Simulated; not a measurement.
# Se2Na2Cu2, HSE06: a self-consistent calculation at fixed positions

Program: an electronic-structure code (development build), plane waves with its own PAW datasets. The cell is strained, with displaced atoms. It was generated, and needn't be a real material.

## Input

Lengths are in Å, energies in eV and positions fractional. Keys for the starting density, mixing and convergence are left out.

```yaml
crystal:
  lattice:
    - [4.227726, 0.063694, 0.047684]
    - [0.063694, 4.099039, 0.022616]
    - [0.079317, 0.03762, 6.830308]
  atoms:
    - { symbol: Se, position: [0.211981, 0.261461, 0.711388] }
    - { symbol: Se, position: [0.743726, 0.758149, 0.289177] }
    - { symbol: Na, position: [0.217295, 0.275088, 0.145575] }
    - { symbol: Na, position: [0.759588, 0.765515, 0.819899] }
    - { symbol: Cu, position: [0.772256, 0.223621, 0.474379] }
    - { symbol: Cu, position: [0.205062, 0.737261, 0.508279] }
kpoints:
  mp_grid: { grid: [3, 3, 2], shift: [0, 0, 0] }
magnetization:
  spin_polarized: false
scf:
  occupations: { method: cold, width: 0.0705 }
hamiltonian:
  pseudopotentials: { kind: paw }
  xc: hse06
basis:
  ecutwfc: 420
```

## Result

The hybrid ran on the mesh above. Its free energy and density were then corrected to a 4×5×3 mesh, by adding the change that a PBE run showed between the two meshes.

- Free energy: -27166.7529 eV per cell, -4527.7921 eV per atom (its zero depends on the PAW datasets)
- Valence electrons: 88
- k-points at the start of the run: 10
- Spin: not polarised

Electrons near each atom are the smooth valence density's integral over a sphere (radii in Å: Se 1.40, Na 1.40, Cu 1.40). The spheres may overlap, only waves up to 11 Å⁻¹ are summed, and the values aren't ionic charges.

| Atom | Electrons |
|---|---|
| Se 1 | 15.18 |
| Se 2 | 15.21 |
| Na 3 | 8.26 |
| Na 4 | 8.29 |
| Cu 5 | 18.63 |
| Cu 6 | 18.60 |

Long-wave Fourier components of the smooth valence density, as the integral over the cell of the density times exp(-iG·r), in electrons:

| h k l | d, Å | Re | Im |
|---|---|---|---|
| 0 0 1 | 6.829 | -34.2 | -0.98 |
| 1 0 0 | 4.225 | 11.5 | 0.99 |
| 0 1 0 | 4.097 | 0.69 | 0.24 |
| 1 0 1 | 3.630 | 8.64 | 0.75 |
| 1 0 -1 | 3.557 | -20.5 | -3.99 |
| 0 1 1 | 3.530 | 6.52 | -2.08 |
| 0 1 -1 | 3.497 | -9.70 | -1.25 |
| 0 0 2 | 3.414 | 2.69 | 1.98 |
| 1 1 0 | 2.987 | -6.56 | 4.63 |
| 1 -1 0 | 2.898 | 5.57 | 8.27 |
| 1 1 1 | 2.761 | -28.3 | -6.85 |
| 1 1 -1 | 2.713 | -28.9 | -2.62 |
| 1 0 2 | 2.686 | -22.5 | -4.93 |
| 1 -1 1 | 2.675 | 28.5 | 1.21 |

This state isn't known to be the ground state.
